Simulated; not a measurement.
# Se2Ho, PBE: a self-consistent calculation at fixed positions

Program: an electronic-structure code (development build), plane waves with its own PAW datasets. The cell is a known structure type with other elements put in, at an estimated volume. It was generated, and needn't be a real material.

## Input

Lengths are in Å, energies in eV and positions fractional. Keys for the starting density, mixing and convergence are left out.

```yaml
crystal:
  lattice:
    - [1.650791, 2.859133, 0.0]
    - [1.650791, -2.859133, 0.0]
    - [0.0, 0.0, -7.742869]
  atoms:
    - { symbol: Se, position: [0.5, 0.0, 0.66] }
    - { symbol: Se, position: [0.0, 0.5, 0.34] }
    - { symbol: Ho, position: [0.0, 0.0, 0.0] }
kpoints:
  mp_grid: { grid: [6, 6, 3], shift: [0.0, 0.0, 0.0] }
magnetization:
  spin_polarized: false
scf:
  occupations: { method: fermi_dirac, width: 0.0258 }
  lower_state_search: "off"
hamiltonian:
  pseudopotentials: { kind: paw }
  xc: pbe
basis:
  ecutwfc: 420
```

## Result

- Free energy: -22255.4014 eV per cell, -7418.4671 eV per atom (its zero depends on the PAW datasets)
- Energy extrapolated to zero smearing: -22255.3590 eV per cell
- Valence electrons: 53
- k-points at the start of the run: 26
- Spin: not polarised

Electrons near each atom are the smooth valence density's integral over a sphere (radii in Å: Se 1.40, Ho 1.40). The spheres may overlap, only waves up to 11 Å⁻¹ are summed, and the values aren't ionic charges.

| Atom | Electrons |
|---|---|
| Se 1 | 14.71 |
| Se 2 | 14.71 |
| Ho 3 | 19.01 |

Long-wave Fourier components of the smooth valence density, as its integral over the cell times exp(-iG·r), in electrons:

| h k l | d, Å | Re | Im |
|---|---|---|---|
| 0 0 1 | 7.743 | 3.26 | 0.00 |
| 0 0 2 | 3.871 | 5.00 | 0.00 |
| 0 1 0 | 2.859 | 13.2 | 0.00 |
| 1 0 0 | 2.859 | 13.2 | 0.00 |
| 1 -1 0 | 2.859 | -7.84 | 0.00 |
| 0 1 1 | 2.682 | 12.5 | 17.0 |
| 0 1 -1 | 2.682 | 12.5 | -17.0 |
| 1 0 1 | 2.682 | 12.5 | -17.0 |
| 1 0 -1 | 2.682 | 12.5 | 17.0 |
| 1 -1 1 | 2.682 | 23.2 | 0.00 |
| 1 -1 -1 | 2.682 | 23.2 | 0.00 |
| 0 0 3 | 2.581 | 31.4 | 0.00 |
| 0 1 2 | 2.300 | 11.0 | -15.9 |
| 0 1 -2 | 2.300 | 11.0 | 15.9 |

This state isn't known to be the ground state.
